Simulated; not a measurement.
# MnRh2Sn, a composed functional: a self-consistent calculation at fixed positions

Program: an electronic-structure code (development build), plane waves with its own PAW datasets. The cell is strained, with displaced atoms. It was generated, and needn't be a real material.

## Input

Lengths are in Å, energies in eV and positions fractional. Keys for the starting density, mixing and convergence are left out.

```yaml
crystal:
  lattice:
    - [-0.089786, 3.273307, 3.218814]
    - [3.098447, -0.105513, 3.234542]
    - [2.968275, 3.158863, 0.024659]
  atoms:
    - { symbol: Mn, position: [0.0044, 0.039362, 9.4e-05] }
    - { symbol: Rh, position: [0.239507, 0.254523, 0.244009] }
    - { symbol: Rh, position: [0.703304, 0.757959, 0.750074] }
    - { symbol: Sn, position: [0.49759, 0.489745, 0.499858] }
kpoints:
  mp_grid: { grid: [5, 5, 5], shift: [0.5, 0.5, 0.0] }
magnetization:
  spin_polarized: false
scf:
  occupations: { method: fermi_dirac }
  lower_state_search: "off"
hamiltonian:
  pseudopotentials: { kind: paw }
  xc: { exchange: rpw86, correlation: pbe }
basis:
  ecutwfc: 420
```

## Result

- Free energy: -22889.3510 eV per cell, -5722.3377 eV per atom (its zero depends on the PAW datasets)
- Energy extrapolated to zero smearing: -22889.1770 eV per cell
- Valence electrons: 63
- k-points at the start of the run: 63
- Spin: not polarised

Electrons near each atom are the smooth valence density's integral over a sphere (radii in Å: Mn 1.40, Rh 1.40, Sn 1.40). The spheres may overlap, only waves up to 11 Å⁻¹ are summed, and the values aren't ionic charges.

| Atom | Electrons |
|---|---|
| Mn 1 | 14.39 |
| Rh 2 | 16.27 |
| Rh 3 | 16.27 |
| Sn 4 | 12.45 |

Long-wave Fourier components of the smooth valence density, as its integral over the cell times exp(-iG·r), in electrons:

| h k l | d, Å | Re | Im |
|---|---|---|---|
| 0 1 0 | 3.774 | 2.01 | -3.50 |
| 1 0 0 | 3.748 | -0.73 | -0.97 |
| 1 1 1 | 3.608 | 3.76 | -3.56 |
| 0 0 1 | 3.571 | 2.61 | 0.00 |
| 1 0 1 | 3.263 | -2.71 | -4.70 |
| 1 1 0 | 3.214 | -3.31 | -5.46 |
| 0 1 1 | 3.073 | -3.37 | -1.62 |
| 1 -1 0 | 2.318 | 30.5 | 5.11 |
| 2 1 1 | 2.294 | 29.2 | 3.31 |
| 0 1 -1 | 2.286 | 30.4 | -2.62 |
| 1 2 1 | 2.236 | 28.6 | -1.43 |
| 1 0 -1 | 2.207 | 29.2 | 2.31 |
| 1 1 2 | 2.163 | 28.1 | 0.90 |
| 1 -1 1 | 1.994 | 0.72 | 1.54 |

This state isn't known to be the ground state.
